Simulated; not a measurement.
# Tb2Cu2Sb4, r2SCAN: a self-consistent calculation at fixed positions

Program: an electronic-structure code (development build), plane waves with its own PAW datasets. The cell matches entry 1526718 of the Crystallography Open Database, at 1.010 times its volume per atom.

## Input

Lengths are in Å, energies in eV and positions fractional. Keys for the starting density, mixing and convergence are left out.

```yaml
crystal:
  lattice:
    - [4.26670078, 0.0, 0.0]
    - [0.0, 4.26670078, 0.0]
    - [0.0, 0.0, 9.91209022]
  atoms:
    - { symbol: Tb, position: [0.25, 0.25, 0.7448], spin: 6.0 }
    - { symbol: Tb, position: [0.75, 0.75, 0.2552], spin: 6.0 }
    - { symbol: Cu, position: [0.75, 0.25, 0.0], spin: 1.0 }
    - { symbol: Cu, position: [0.25, 0.75, 0.0], spin: 1.0 }
    - { symbol: Sb, position: [0.75, 0.25, 0.5] }
    - { symbol: Sb, position: [0.25, 0.75, 0.5] }
    - { symbol: Sb, position: [0.25, 0.25, 0.1645] }
    - { symbol: Sb, position: [0.75, 0.75, 0.8355] }
kpoints:
  mp_grid: { grid: [4, 4, 2], shift: [0.5, 0.5, 0.0] }
magnetization:
  spin_polarized: true
scf:
  occupations: { method: fermi_dirac, width: 0.1472 }
hamiltonian:
  pseudopotentials: { kind: paw }
  xc: r2scan
basis:
  ecutwfc: 500
```

## Result

- Free energy: -59178.5467 eV per cell, -7397.3183 eV per atom (its zero depends on the PAW datasets)
- Energy extrapolated to zero smearing: -59178.4100 eV per cell
- Valence electrons: 136
- k-points at the start of the run: 6
- Spin: collinear
- Total spin moment of the cell: about 11.8 μB

Electrons near each atom are the smooth valence density's integral over a sphere (radii in Å: Tb 1.40, Cu 1.40, Sb 1.40). The spheres may overlap, only waves up to 11 Å⁻¹ are summed, and the values aren't ionic charges. The spin moments are the program's own, from other spheres that don't overlap.

| Atom | Electrons | Spin moment, μB |
|---|---|---|
| Tb 1 | 16.74 | 5.95 |
| Tb 2 | 16.74 | 5.95 |
| Cu 3 | 18.54 | -0.01 |
| Cu 4 | 18.54 | -0.01 |
| Sb 5 | 13.19 | -0.03 |
| Sb 6 | 13.19 | -0.03 |
| Sb 7 | 13.31 | -0.02 |
| Sb 8 | 13.31 | -0.02 |

Long-wave Fourier components of the smooth valence density, as its integral over the cell times exp(-iG·r), in electrons:

| h k l | d, Å | Re | Im |
|---|---|---|---|
| 0 0 1 | 9.912 | 22.0 | 0.00 |
| 0 0 2 | 4.956 | 16.2 | 0.00 |
| 0 1 1 | 3.919 | 8.81 | 0.00 |
| 0 1 -1 | 3.919 | -8.81 | 0.00 |
| 1 0 1 | 3.919 | 8.81 | 0.00 |
| 1 0 -1 | 3.919 | -8.81 | 0.00 |
| 0 0 3 | 3.304 | -5.40 | 0.00 |
| 0 1 2 | 3.233 | -18.2 | 0.00 |
| 0 1 -2 | 3.233 | 18.2 | 0.00 |
| 1 0 2 | 3.233 | -18.2 | 0.00 |
| 1 0 -2 | 3.233 | 18.2 | 0.00 |
| 1 1 0 | 3.017 | 6.31 | 0.00 |
| 1 -1 0 | 3.017 | -6.31 | 0.00 |
| 1 1 1 | 2.886 | 3.37 | 0.00 |

This state isn't known to be the ground state. An open f shell has many self-consistent states, and a run often ends in a higher one.
